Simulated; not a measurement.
# Pb2Tl4Zr2S8, a composed functional: a self-consistent calculation at fixed positions

Program: an electronic-structure code (development build), plane waves with its own PAW datasets. The cell is strained, with displaced atoms. It was generated, and needn't be a real material.

## Input

Lengths are in Å, energies in eV and positions fractional. Keys for the starting density, mixing and convergence are left out.

```yaml
crystal:
  lattice:
    - [-0.07151, 8.079504, 0.076629]
    - [7.840006, -4.107027, -0.0577]
    - [2.246309, -0.078745, -6.304367]
  atoms:
    - { symbol: Pb, position: [0.666795, 0.046469, 0.70037] }
    - { symbol: Pb, position: [0.346307, 0.027173, 0.23701] }
    - { symbol: Tl, position: [0.631556, 0.507185, 0.746828] }
    - { symbol: Tl, position: [0.101941, 0.478434, 0.779234] }
    - { symbol: Tl, position: [0.409264, 0.520805, 0.25867] }
    - { symbol: Tl, position: [0.881997, 0.477042, 0.321709] }
    - { symbol: Zr, position: [0.113382, 0.987372, 0.784316] }
    - { symbol: Zr, position: [0.869554, 0.984441, 0.209099] }
    - { symbol: S, position: [0.179844, 0.204416, 0.957689] }
    - { symbol: S, position: [0.02235, 0.830529, 0.503072] }
    - { symbol: S, position: [0.782202, 0.777191, 0.972633] }
    - { symbol: S, position: [0.977358, 0.211192, 0.518136] }
    - { symbol: S, position: [0.43274, 0.202302, 0.531605] }
    - { symbol: S, position: [0.261975, 0.771655, 0.982201] }
    - { symbol: S, position: [0.542744, 0.774981, 0.475184] }
    - { symbol: S, position: [0.742222, 0.159465, 0.079485] }
kpoints:
  mp_grid: { grid: [3, 3, 3], shift: [0.0, 0.5, 0.0] }
magnetization:
  spin_polarized: false
scf:
  occupations: { method: fermi_dirac }
  lower_state_search: "off"
hamiltonian:
  pseudopotentials: { kind: paw }
  xc: { exchange: r2scan, correlation: pbe }
basis:
  ecutwfc: 500
```

## Result

- Free energy: -85315.1411 eV per cell, -5332.1963 eV per atom (its zero depends on the PAW datasets)
- Energy extrapolated to zero smearing: -85315.1400 eV per cell
- Valence electrons: 152
- k-points at the start of the run: 14
- Spin: not polarised

Electrons near each atom are the smooth valence density's integral over a sphere (radii in Å: Pb 1.40, Tl 1.40, Zr 1.40, S 1.32). The spheres may overlap, only waves up to 11 Å⁻¹ are summed, and the values aren't ionic charges.

| Atom | Electrons |
|---|---|
| Pb 1 | 12.03 |
| Pb 2 | 11.91 |
| Tl 3 | 11.18 |
| Tl 4 | 11.20 |
| Tl 5 | 11.21 |
| Tl 6 | 11.19 |
| Zr 7 | 9.96 |
| Zr 8 | 10.09 |
| S 9 | 5.57 |
| S 10 | 5.45 |
| S 11 | 5.44 |
| S 12 | 5.50 |
| S 13 | 5.39 |
| S 14 | 5.25 |
| S 15 | 5.31 |
| S 16 | 5.56 |

Long-wave Fourier components of the smooth valence density, as its integral over the cell times exp(-iG·r), in electrons:

| h k l | d, Å | Re | Im |
|---|---|---|---|
| 0 1 0 | 7.345 | 11.2 | -4.26 |
| 1 -1 0 | 7.108 | 4.25 | 1.00 |
| 1 0 0 | 7.048 | 4.98 | 4.02 |
| 0 0 1 | 6.298 | -2.39 | 1.72 |
| 0 1 1 | 5.858 | 7.19 | 1.36 |
| 1 -1 -1 | 5.202 | 5.62 | 2.62 |
| 1 0 1 | 5.078 | 1.59 | -0.73 |
| 1 0 -1 | 4.389 | 7.30 | -11.4 |
| 1 -1 1 | 4.342 | 2.76 | 2.29 |
| 1 -2 0 | 4.206 | -0.55 | -10.3 |
| 1 1 0 | 4.169 | 2.57 | -2.45 |
| 0 1 -1 | 4.140 | 2.12 | 4.35 |
| 1 -2 -1 | 4.114 | 5.58 | 7.27 |
| 2 -1 0 | 4.039 | -13.4 | 0.33 |

This state isn't known to be the ground state.
